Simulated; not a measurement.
# PrH2, r2SCAN: a self-consistent calculation at fixed positions

Program: an electronic-structure code (development build), plane waves with its own PAW datasets. The cell is a known structure type with other elements put in, at an estimated volume. It was generated, and needn't be a real material.

## Input

Lengths are in Å, energies in eV and positions fractional. Keys for the starting density, mixing and convergence are left out.

```yaml
crystal:
  lattice:
    - [1.873331, 3.244704, 0.0]
    - [-1.873331, 3.244704, 0.0]
    - [0.0, 0.0, 3.582955]
  atoms:
    - { symbol: Pr, position: [0.0, 0.0, 0.0] }
    - { symbol: H, position: [0.3333, 0.3334, 0.5] }
    - { symbol: H, position: [0.6666, 0.6667, 0.5] }
kpoints:
  mp_grid: { grid: [6, 6, 5], shift: [0.0, 0.0, 0.0] }
magnetization:
  spin_polarized: false
scf:
  occupations: { method: fermi_dirac }
hamiltonian:
  pseudopotentials: { kind: paw }
  xc: r2scan
basis:
  ecutwfc: 500
```

## Result

- Free energy: -6979.4704 eV per cell, -2326.4901 eV per atom (its zero depends on the PAW datasets)
- Energy extrapolated to zero smearing: -6979.3029 eV per cell
- Valence electrons: 15
- k-points at the start of the run: 92 (the crystal's symmetry wasn't imposed)
- Spin: not polarised

Electrons near each atom are the smooth valence density's integral over a sphere (radii in Å: Pr 1.40, H 0.66). The spheres may overlap, only waves up to 11 Å⁻¹ are summed, and the values aren't ionic charges.

| Atom | Electrons |
|---|---|
| Pr 1 | 10.36 |
| H 2 | 0.58 |
| H 3 | 0.58 |

Long-wave Fourier components of the smooth valence density, as the integral over the cell of the density times exp(-iG·r), in electrons:

| h k l | d, Å | Re | Im |
|---|---|---|---|
| 0 0 1 | 3.583 | 5.38 | 0.00 |
| 0 1 0 | 3.245 | 5.38 | 0.00 |
| 1 0 0 | 3.245 | 5.38 | 0.00 |
| 1 1 0 | 3.245 | 5.38 | 0.00 |
| 0 1 1 | 2.405 | 4.44 | 0.00 |
| 0 1 -1 | 2.405 | 4.44 | 0.00 |
| 1 0 1 | 2.405 | 4.44 | 0.00 |
| 1 0 -1 | 2.405 | 4.44 | 0.00 |
| 1 1 1 | 2.405 | 4.44 | 0.00 |
| 1 1 -1 | 2.405 | 4.44 | 0.00 |
| 1 -1 0 | 1.873 | 2.81 | 0.00 |
| 1 2 0 | 1.873 | 2.81 | 0.00 |
| 2 1 0 | 1.873 | 2.81 | 0.00 |
| 0 0 2 | 1.792 | 2.38 | 0.00 |

This state isn't known to be the ground state. Spin polarisation was switched off, and a magnetic state may lie much lower.
